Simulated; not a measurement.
# Pt5CMn, r2SCAN: a self-consistent calculation at fixed positions

Program: an electronic-structure code (development build), plane waves with its own PAW datasets. The cell is a known structure type with other elements put in, at an estimated volume. It was generated, and needn't be a real material.

## Input

Lengths are in Å, energies in eV and positions fractional. Keys for the starting density, mixing and convergence are left out.

```yaml
crystal:
  lattice:
    - [3.800507, 0.0, 0.0]
    - [0.0, 3.800507, 0.0]
    - [0.0, 0.0, 6.856826]
  atoms:
    - { symbol: Pt, position: [0.0, 0.5, 0.27938] }
    - { symbol: Pt, position: [0.5, 0.0, 0.27938] }
    - { symbol: Pt, position: [0.0, 0.5, 0.72062] }
    - { symbol: Pt, position: [0.5, 0.0, 0.72062] }
    - { symbol: Pt, position: [0.0, 0.0, 0.0] }
    - { symbol: C, position: [0.0, 0.0, 0.5] }
    - { symbol: Mn, position: [0.5, 0.5, 0.0] }
kpoints:
  mp_grid: { grid: [5, 5, 3], shift: [0.5, 0.5, 0.5] }
magnetization:
  spin_polarized: false
scf:
  occupations: { method: fermi_dirac }
  lower_state_search: "off"
hamiltonian:
  pseudopotentials: { kind: paw }
  xc: r2scan
basis:
  ecutwfc: 500
```

## Result

- Free energy: -66835.8489 eV per cell, -9547.9784 eV per atom (its zero depends on the PAW datasets)
- Energy extrapolated to zero smearing: -66835.6990 eV per cell
- Valence electrons: 109
- k-points at the start of the run: 12
- Spin: not polarised

Electrons near each atom are the smooth valence density's integral over a sphere (radii in Å: Pt 1.40, C 1.06, Mn 1.40). The spheres may overlap, only waves up to 11 Å⁻¹ are summed, and the values aren't ionic charges.

| Atom | Electrons |
|---|---|
| Pt 1 | 17.14 |
| Pt 2 | 17.14 |
| Pt 3 | 17.14 |
| Pt 4 | 17.14 |
| Pt 5 | 17.29 |
| C 6 | 3.39 |
| Mn 7 | 14.65 |

Long-wave Fourier components of the smooth valence density, as its integral over the cell times exp(-iG·r), in electrons:

| h k l | d, Å | Re | Im |
|---|---|---|---|
| 0 0 1 | 6.857 | 14.6 | 0.00 |
| 0 1 0 | 3.800 | 3.93 | 0.00 |
| 1 0 0 | 3.800 | 3.93 | 0.00 |
| 0 0 2 | 3.428 | -19.4 | 0.00 |
| 0 1 1 | 3.324 | -1.60 | 0.00 |
| 0 1 -1 | 3.324 | -1.60 | 0.00 |
| 1 0 1 | 3.324 | -1.60 | 0.00 |
| 1 0 -1 | 3.324 | -1.60 | 0.00 |
| 1 1 0 | 2.687 | -17.5 | 0.00 |
| 1 -1 0 | 2.687 | -17.5 | 0.00 |
| 0 1 2 | 2.546 | 1.68 | 0.00 |
| 0 1 -2 | 2.546 | 1.68 | 0.00 |
| 1 0 2 | 2.546 | 1.68 | 0.00 |
| 1 0 -2 | 2.546 | 1.68 | 0.00 |

This state isn't known to be the ground state.
